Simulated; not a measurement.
# As4Mn4Yb2, r2SCAN: a self-consistent calculation at fixed positions

Program: an electronic-structure code (development build), plane waves with its own PAW datasets. The cell is a slab in vacuum. It was generated, and needn't be a real material.

## Input

Lengths are in Å, energies in eV and positions fractional. Keys for the starting density, mixing and convergence are left out.

```yaml
crystal:
  lattice:
    - [4.146238, 0.0, 0.0]
    - [-0.571714, 6.955779, 0.0]
    - [0.0, 0.0, 17.183942]
  atoms:
    - { symbol: As, position: [0.419719, 0.260438, 0.035043] }
    - { symbol: As, position: [0.91811, 0.263589, 0.24476] }
    - { symbol: As, position: [0.920492, 0.74592, 0.108254] }
    - { symbol: As, position: [0.412516, 0.750252, 0.31822] }
    - { symbol: Mn, position: [0.400884, 0.624454, 0.03102] }
    - { symbol: Mn, position: [0.915356, 0.62464, 0.246087] }
    - { symbol: Mn, position: [0.904981, 0.38102, 0.103118] }
    - { symbol: Mn, position: [0.428638, 0.394388, 0.31911] }
    - { symbol: Yb, position: [0.431365, 0.998412, 0.176126] }
    - { symbol: Yb, position: [0.907989, 0.99944, 0.384993] }
kpoints:
  mp_grid: { grid: [4, 3, 1], shift: [0.0, 0.5, 0.0] }
magnetization:
  spin_polarized: false
scf:
  occupations: { method: fermi_dirac }
  lower_state_search: standard
hamiltonian:
  pseudopotentials: { kind: paw }
  xc: r2scan
basis:
  ecutwfc: 500
```

## Result

- Free energy: -62680.2446 eV per cell, -6268.0245 eV per atom (its zero depends on the PAW datasets)
- Energy extrapolated to zero smearing: -62679.8762 eV per cell
- Valence electrons: 168
- k-points at the start of the run: 7
- Spin: not polarised

Electrons near each atom are the smooth valence density's integral over a sphere (radii in Å: As 1.40, Mn 1.40, Yb 1.40). The spheres may overlap, only waves up to 11 Å⁻¹ are summed, and the values aren't ionic charges.

| Atom | Electrons |
|---|---|
| As 1 | 14.01 |
| As 2 | 14.21 |
| As 3 | 14.18 |
| As 4 | 14.21 |
| Mn 5 | 14.06 |
| Mn 6 | 14.32 |
| Mn 7 | 14.30 |
| Mn 8 | 14.14 |
| Yb 9 | 21.97 |
| Yb 10 | 21.95 |

Long-wave Fourier components of the smooth valence density, as its integral over the cell times exp(-iG·r), in electrons:

| h k l | d, Å | Re | Im |
|---|---|---|---|
| 0 0 1 | 17.184 | 33.7 | -118 |
| 0 0 2 | 8.592 | -24.9 | -14.7 |
| 0 1 0 | 6.956 | 0.53 | 1.80 |
| 0 1 1 | 6.448 | -17.8 | -7.64 |
| 0 1 -1 | 6.448 | -23.8 | 1.61 |
| 0 0 3 | 5.728 | 25.3 | -19.7 |
| 0 1 2 | 5.406 | -6.77 | 7.39 |
| 0 1 -2 | 5.406 | -3.16 | -13.0 |
| 0 1 3 | 4.422 | -18.7 | -11.0 |
| 0 1 -3 | 4.422 | -23.7 | 10.8 |
| 0 0 4 | 4.296 | -9.13 | -27.6 |
| 1 0 0 | 4.132 | -1.53 | 2.64 |
| 1 0 1 | 4.018 | -7.33 | -13.7 |
| 1 0 -1 | 4.018 | -20.0 | -3.69 |

This state isn't known to be the ground state.
